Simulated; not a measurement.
# Pd12As4, a composed functional: a self-consistent calculation at fixed positions

Program: an electronic-structure code (development build), plane waves with its own PAW datasets. The cell is a known structure type with other elements put in, then strained and with its atoms displaced. It was generated, and needn't be a real material.

## Input

Lengths are in Å, energies in eV and positions fractional. Keys for the starting density, mixing and convergence are left out.

```yaml
crystal:
  lattice:
    - [6.031436, -0.0121, 0.004665]
    - [-0.015087, 7.717138, -0.005878]
    - [0.004036, -0.004078, 5.35337]
  atoms:
    - { symbol: Pd, position: [0.009808, 0.224797, 0.861972] }
    - { symbol: Pd, position: [0.487667, 0.772905, 0.365146] }
    - { symbol: Pd, position: [0.51722, 0.244224, 0.647029] }
    - { symbol: Pd, position: [0.973193, 0.743299, 0.103853] }
    - { symbol: As, position: [0.885921, 0.244381, 0.435425] }
    - { symbol: As, position: [0.642845, 0.746407, 0.95438] }
    - { symbol: As, position: [0.377203, 0.243681, 0.033018] }
    - { symbol: As, position: [0.101815, 0.758175, 0.500062] }
    - { symbol: Pd, position: [0.157024, 0.040348, 0.308125] }
    - { symbol: Pd, position: [0.325027, 0.948424, 0.839036] }
    - { symbol: Pd, position: [0.663382, 0.431994, 0.14822] }
    - { symbol: Pd, position: [0.842976, 0.557642, 0.680102] }
    - { symbol: Pd, position: [0.819274, 0.938365, 0.652512] }
    - { symbol: Pd, position: [0.644001, 0.065547, 0.132596] }
    - { symbol: Pd, position: [0.326056, 0.562121, 0.846914] }
    - { symbol: Pd, position: [0.153555, 0.434513, 0.315069] }
kpoints:
  mp_grid: { grid: [3, 3, 4], shift: [0.0, 0.0, 0.0] }
magnetization:
  spin_polarized: false
scf:
  occupations: { method: fermi_dirac, width: 0.0188 }
  lower_state_search: "off"
hamiltonian:
  pseudopotentials: { kind: paw }
  xc: { exchange: rpw86, correlation: pbe }
basis:
  ecutwfc: 420
```

## Result

- Free energy: -103768.3560 eV per cell, -6485.5222 eV per atom (its zero depends on the PAW datasets)
- Energy extrapolated to zero smearing: -103768.3536 eV per cell
- Valence electrons: 276
- k-points at the start of the run: 19
- Spin: not polarised

Electrons near each atom are the smooth valence density's integral over a sphere (radii in Å: Pd 1.40, As 1.40). The spheres may overlap, only waves up to 11 Å⁻¹ are summed, and the values aren't ionic charges.

| Atom | Electrons |
|---|---|
| Pd 1 | 17.40 |
| Pd 2 | 17.35 |
| Pd 3 | 17.42 |
| Pd 4 | 17.70 |
| As 5 | 14.67 |
| As 6 | 14.91 |
| As 7 | 15.09 |
| As 8 | 14.72 |
| Pd 9 | 17.51 |
| Pd 10 | 17.40 |
| Pd 11 | 17.43 |
| Pd 12 | 17.43 |
| Pd 13 | 17.49 |
| Pd 14 | 17.60 |
| Pd 15 | 17.30 |
| Pd 16 | 17.44 |

Long-wave Fourier components of the smooth valence density, as the integral over the cell of the density times exp(-iG·r), in electrons:

| h k l | d, Å | Re | Im |
|---|---|---|---|
| 0 1 0 | 7.717 | 7.58 | -0.56 |
| 1 0 0 | 6.031 | 3.43 | 3.25 |
| 0 0 1 | 5.353 | 12.6 | -0.92 |
| 1 -1 0 | 4.761 | -1.73 | -5.97 |
| 1 1 0 | 4.743 | -5.22 | 1.61 |
| 0 1 -1 | 4.402 | 1.50 | -3.20 |
| 0 1 1 | 4.396 | -6.52 | -3.51 |
| 1 0 1 | 4.007 | -29.8 | -4.19 |
| 1 0 -1 | 4.001 | -19.7 | 2.47 |
| 0 2 0 | 3.858 | -18.9 | -0.78 |
| 1 -1 1 | 3.562 | 17.6 | -1.34 |
| 1 -1 -1 | 3.554 | 15.2 | -10.0 |
| 1 1 1 | 3.551 | -18.9 | -0.62 |
| 1 1 -1 | 3.550 | -11.5 | 3.79 |

This state isn't known to be the ground state.
